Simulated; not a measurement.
# F6KCdCs2, a composed functional: a self-consistent calculation at fixed positions

Program: an electronic-structure code (development build), plane waves with its own PAW datasets. The cell is a known structure type with other elements put in, then strained and with its atoms displaced. It was generated, and needn't be a real material.

## Input

Lengths are in Å, energies in eV and positions fractional. Keys for the starting density, mixing and convergence are left out.

```yaml
crystal:
  lattice:
    - [0.000895, 4.7498, 4.751931]
    - [4.751546, 0.000459, 4.752367]
    - [4.751059, 4.749749, 0.000946]
  atoms:
    - { symbol: F, position: [0.789583, 0.201708, 0.246739] }
    - { symbol: F, position: [0.232599, 0.749021, 0.248346] }
    - { symbol: F, position: [0.224637, 0.790518, 0.74924] }
    - { symbol: F, position: [0.791178, 0.209283, 0.765123] }
    - { symbol: F, position: [0.253431, 0.209446, 0.76969] }
    - { symbol: F, position: [0.764858, 0.773853, 0.224828] }
    - { symbol: K, position: [0.48833, 0.510443, 0.501537] }
    - { symbol: Cd, position: [0.989668, 0.025978, 0.975637] }
    - { symbol: Cs, position: [0.245376, 0.24485, 0.227169] }
    - { symbol: Cs, position: [0.751161, 0.76389, 0.749117] }
kpoints:
  mp_grid: { grid: [4, 4, 4], shift: [0.0, 0.0, 0.0] }
magnetization:
  spin_polarized: false
scf:
  occupations: { method: gaussian, width: 0.0571 }
  lower_state_search: "off"
hamiltonian:
  pseudopotentials: { kind: paw }
  xc: { exchange: { b88: 0.34, rpbe: 0.66 }, correlation: lyp }
total_charge: -1
basis:
  ecutwfc: 420
```

## Result

- Free energy: -26038.7992 eV per cell, -2603.8799 eV per atom (its zero depends on the PAW datasets)
- Energy extrapolated to zero smearing: -26038.7992 eV per cell
- Valence electrons: 90
- k-points at the start of the run: 36
- Spin: not polarised

Electrons near each atom are the smooth valence density's integral over a sphere (radii in Å: F 0.96, K 1.40, Cd 1.40, Cs 1.40). The spheres may overlap, only waves up to 11 Å⁻¹ are summed, and the values aren't ionic charges.

| Atom | Electrons |
|---|---|
| F 1 | 6.70 |
| F 2 | 6.68 |
| F 3 | 6.70 |
| F 4 | 6.76 |
| F 5 | 6.71 |
| F 6 | 6.69 |
| K 7 | 7.93 |
| Cd 8 | 18.97 |
| Cs 9 | 6.70 |
| Cs 10 | 6.70 |

Long-wave Fourier components of the smooth valence density, as its integral over the cell times exp(-iG·r), in electrons:

| h k l | d, Å | Re | Im |
|---|---|---|---|
| 1 1 1 | 5.487 | 12.1 | 0.85 |
| 0 1 0 | 5.486 | 18.6 | -1.81 |
| 1 0 0 | 5.485 | 15.9 | 0.22 |
| 0 0 1 | 5.485 | 13.4 | 2.69 |
| 1 1 0 | 4.752 | 25.7 | -0.84 |
| 0 1 1 | 4.751 | 26.0 | 0.41 |
| 1 0 1 | 4.750 | 25.3 | 3.60 |
| 1 2 1 | 3.360 | 16.5 | -0.91 |
| 2 1 1 | 3.359 | 15.9 | 3.19 |
| 1 0 -1 | 3.359 | 15.8 | -0.12 |
| 1 1 2 | 3.359 | 15.2 | 4.44 |
| 0 1 -1 | 3.359 | 15.4 | -7.77 |
| 1 -1 0 | 3.359 | 17.0 | 6.02 |
| 2 2 1 | 2.865 | 9.34 | -0.50 |

This state isn't known to be the ground state.
